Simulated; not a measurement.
# Zn2F4, PBE: a self-consistent calculation at fixed positions

Program: an electronic-structure code (development build), plane waves with its own PAW datasets. The cell is a slab in vacuum. It was generated, and needn't be a real material.

## Input

Lengths are in Å, energies in eV and positions fractional. Keys for the starting density, mixing and convergence are left out.

```yaml
crystal:
  lattice:
    - [4.859414, 0.0, 0.0]
    - [-0.044322, 3.207527, 0.0]
    - [0.0, 0.0, 12.748231]
  atoms:
    - { symbol: Zn, position: [0.003172, 0.975356, 0.017882] }
    - { symbol: Zn, position: [0.492877, 0.481988, 0.217731] }
    - { symbol: F, position: [0.298562, 0.019696, 0.169501] }
    - { symbol: F, position: [0.804984, 0.5771, 0.113284] }
    - { symbol: F, position: [0.689979, 0.929874, 0.282662] }
    - { symbol: F, position: [0.196366, 0.512703, 0.342249] }
kpoints:
  mp_grid: { grid: [4, 6, 1], shift: [0.0, 0.5, 0.0] }
magnetization:
  spin_polarized: false
scf:
  occupations: { method: fermi_dirac, width: 0.0114 }
  lower_state_search: "off"
hamiltonian:
  pseudopotentials: { kind: paw }
  xc: pbe
basis:
  ecutwfc: 420
```

## Result

- Free energy: -9867.8333 eV per cell, -1644.6389 eV per atom (its zero depends on the PAW datasets)
- Energy extrapolated to zero smearing: -9867.8297 eV per cell
- Valence electrons: 52
- k-points at the start of the run: 12
- Spin: not polarised

Electrons near each atom are the smooth valence density's integral over a sphere (radii in Å: Zn 1.40, F 0.96). The spheres may overlap, only waves up to 11 Å⁻¹ are summed, and the values aren't ionic charges.

| Atom | Electrons |
|---|---|
| Zn 1 | 10.81 |
| Zn 2 | 11.73 |
| F 3 | 6.70 |
| F 4 | 6.66 |
| F 5 | 6.62 |
| F 6 | 6.45 |

Long-wave Fourier components of the smooth valence density, as its integral over the cell times exp(-iG·r), in electrons:

| h k l | d, Å | Re | Im |
|---|---|---|---|
| 0 0 1 | 12.748 | 17.1 | -36.0 |
| 0 0 2 | 6.374 | -10.7 | -10.1 |
| 1 0 0 | 4.859 | 0.12 | -0.81 |
| 1 0 1 | 4.540 | 6.81 | 12.6 |
| 1 0 -1 | 4.540 | 8.90 | -5.90 |
| 0 0 3 | 4.249 | 3.75 | 3.75 |
| 1 0 2 | 3.864 | 23.6 | 3.29 |
| 1 0 -2 | 3.864 | 16.6 | -0.88 |
| 0 1 0 | 3.208 | 0.14 | 5.16 |
| 1 0 3 | 3.199 | 14.3 | -13.0 |
| 1 0 -3 | 3.199 | 14.5 | 13.9 |
| 0 0 4 | 3.187 | 5.90 | -2.23 |
| 0 1 1 | 3.111 | 10.5 | 7.31 |
| 0 1 -1 | 3.111 | 4.53 | -3.29 |

This state isn't known to be the ground state.
